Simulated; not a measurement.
# Ni2Cr4S8, LDA +U: a self-consistent calculation at fixed positions

Program: an electronic-structure code (development build), plane waves with its own PAW datasets. The cell is a known structure type with other elements put in, at an estimated volume. It was generated, and needn't be a real material.

## Input

Lengths are in Å, energies in eV and positions fractional. Keys for the starting density, mixing and convergence are left out.

```yaml
crystal:
  lattice:
    - [0.0, 4.87628686, 4.87628686]
    - [4.87628686, 0.0, 4.87628686]
    - [4.87628686, 4.87628686, 0.0]
  atoms:
    - { symbol: Ni, position: [0.0, 0.0, 0.0], spin: 2.0 }
    - { symbol: Ni, position: [0.25, 0.25, 0.25], spin: 2.0 }
    - { symbol: Cr, position: [0.625, 0.625, 0.625], spin: 3.0 }
    - { symbol: Cr, position: [0.125, 0.625, 0.625], spin: -3.0 }
    - { symbol: Cr, position: [0.625, 0.625, 0.125], spin: -3.0 }
    - { symbol: Cr, position: [0.625, 0.125, 0.625], spin: -3.0 }
    - { symbol: S, position: [0.3842, 0.3842, 0.3842] }
    - { symbol: S, position: [0.4026, 0.8658, 0.8658] }
    - { symbol: S, position: [0.3842, 0.3842, 0.8474] }
    - { symbol: S, position: [0.8658, 0.4026, 0.8658] }
    - { symbol: S, position: [0.8474, 0.3842, 0.3842] }
    - { symbol: S, position: [0.8658, 0.8658, 0.8658] }
    - { symbol: S, position: [0.3842, 0.8474, 0.3842] }
    - { symbol: S, position: [0.8658, 0.8658, 0.4026] }
kpoints:
  mp_grid: { grid: [3, 3, 3], shift: [0.0, 0.0, 0.0] }
magnetization:
  spin_polarized: true
scf:
  occupations: { method: methfessel_paxton, width: 0.0111 }
hamiltonian:
  pseudopotentials: { kind: paw }
  xc: lda
  hubbard:
    projectors: all-electron-ortho-atomic
    sites:
      - { species: Cr, l: d, u_eff: 4.46 }
      - { species: Ni, l: d, u_eff: 1.35 }
basis:
  ecutwfc: 420
```

## Result

- Free energy: -31790.0235 eV per cell, -2270.7160 eV per atom (its zero depends on the PAW datasets)
- Energy extrapolated to zero smearing: -31790.0234 eV per cell
- Valence electrons: 140
- k-points at the start of the run: 6
- Spin: collinear
- Total spin moment of the cell: about -9.4 μB

Electrons near each atom are the smooth valence density's integral over a sphere (radii in Å: Ni 1.38, Cr 1.40, S 1.32). The spheres may overlap, only waves up to 11 Å⁻¹ are summed, and the values aren't ionic charges. The spin moments are the program's own, from other spheres that don't overlap.

| Atom | Electrons | Spin moment, μB |
|---|---|---|
| Ni 1 | 17.72 | 0.86 |
| Ni 2 | 17.72 | 0.86 |
| Cr 3 | 13.66 | -2.86 |
| Cr 4 | 13.66 | -2.87 |
| Cr 5 | 13.66 | -2.87 |
| Cr 6 | 13.66 | -2.87 |
| S 7 | 5.49 | 0.18 |
| S 8 | 5.49 | 0.18 |
| S 9 | 5.49 | 0.18 |
| S 10 | 5.49 | 0.18 |
| S 11 | 5.49 | 0.18 |
| S 12 | 5.49 | 0.18 |
| S 13 | 5.49 | 0.18 |
| S 14 | 5.49 | 0.18 |

Long-wave Fourier components of the smooth valence density, as the integral over the cell of the density times exp(-iG·r), in electrons:

| h k l | d, Å | Re | Im |
|---|---|---|---|
| 0 0 1 | 5.631 | -3.17 | 3.17 |
| 0 1 0 | 5.631 | -3.17 | 3.17 |
| 1 0 0 | 5.631 | -3.17 | 3.17 |
| 1 1 1 | 5.631 | -3.18 | -3.18 |
| 0 1 -1 | 3.448 | 29.1 | 0.00 |
| 1 0 -1 | 3.448 | 29.1 | 0.00 |
| 1 1 2 | 3.448 | 29.1 | 0.00 |
| 1 2 1 | 3.448 | 29.1 | 0.00 |
| 1 -1 0 | 3.448 | 29.1 | 0.00 |
| 2 1 1 | 3.448 | 29.1 | 0.00 |
| 0 1 2 | 2.941 | 26.1 | 26.1 |
| 0 2 1 | 2.941 | 26.1 | 26.1 |
| 1 0 2 | 2.941 | 26.1 | 26.1 |
| 1 1 -1 | 2.941 | 26.1 | -26.1 |

This state isn't known to be the ground state.
